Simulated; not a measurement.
# Tl, r2SCAN: a self-consistent calculation at fixed positions

Program: an electronic-structure code (development build), plane waves with its own PAW datasets. The system is an isolated atom, molecule or cluster in a periodic box.

## Input

Lengths are in Å, energies in eV and positions fractional. Keys for the starting density, mixing and convergence are left out.

```yaml
crystal:
  lattice:
    - [7.27775, 0.0, 0.0]
    - [0.0, 7.27775, 0.0]
    - [0.0, 0.0, 7.27775]
  atoms:
    - { symbol: Tl, position: [0.5, 0.5, 0.5], spin: 1.0 }
kpoints:
  mp_grid: { grid: [1, 1, 1], shift: [0.0, 0.0, 0.0] }
magnetization:
  spin_polarized: true
scf:
  occupations: { method: fermi_dirac, width: 0.0548 }
hamiltonian:
  pseudopotentials: { kind: paw }
  xc: r2scan
basis:
  ecutwfc: 500
```

## Result

- Free energy: -11456.4131 eV per cell, -11456.4131 eV per atom (its zero depends on the PAW datasets)
- Energy extrapolated to zero smearing: -11456.4122 eV per cell
- Valence electrons: 13
- k-points at the start of the run: 1 (the crystal's symmetry wasn't imposed)
- Spin: collinear
- Total spin moment of the cell: about 1.0 μB

Electrons near each atom are the smooth valence density's integral over a sphere (radii in Å: Tl 1.40). The spheres may overlap, only waves up to 11 Å⁻¹ are summed, and the values aren't ionic charges. The spin moments are the program's own, from other spheres that don't overlap.

| Atom | Electrons | Spin moment, μB |
|---|---|---|
| Tl 1 | 11.16 | 0.95 |

Long-wave Fourier components of the smooth valence density, as its integral over the cell times exp(-iG·r), in electrons:

| h k l | d, Å | Re | Im |
|---|---|---|---|
| 0 0 1 | 7.278 | -11.4 | 0.00 |
| 0 1 0 | 7.278 | -11.4 | 0.00 |
| 1 0 0 | 7.278 | -11.4 | 0.00 |
| 0 1 1 | 5.146 | 9.96 | 0.00 |
| 0 1 -1 | 5.146 | 10.4 | 0.00 |
| 1 0 1 | 5.146 | 9.96 | 0.00 |
| 1 0 -1 | 5.146 | 10.4 | 0.00 |
| 1 1 0 | 5.146 | 9.96 | 0.00 |
| 1 -1 0 | 5.146 | 10.4 | 0.00 |
| 1 1 1 | 4.202 | -8.69 | 0.00 |
| 1 1 -1 | 4.202 | -9.30 | 0.00 |
| 1 -1 1 | 4.202 | -9.30 | 0.00 |
| 1 -1 -1 | 4.202 | -9.30 | 0.00 |
| 0 0 2 | 3.639 | 8.25 | 0.00 |

This state isn't known to be the ground state.
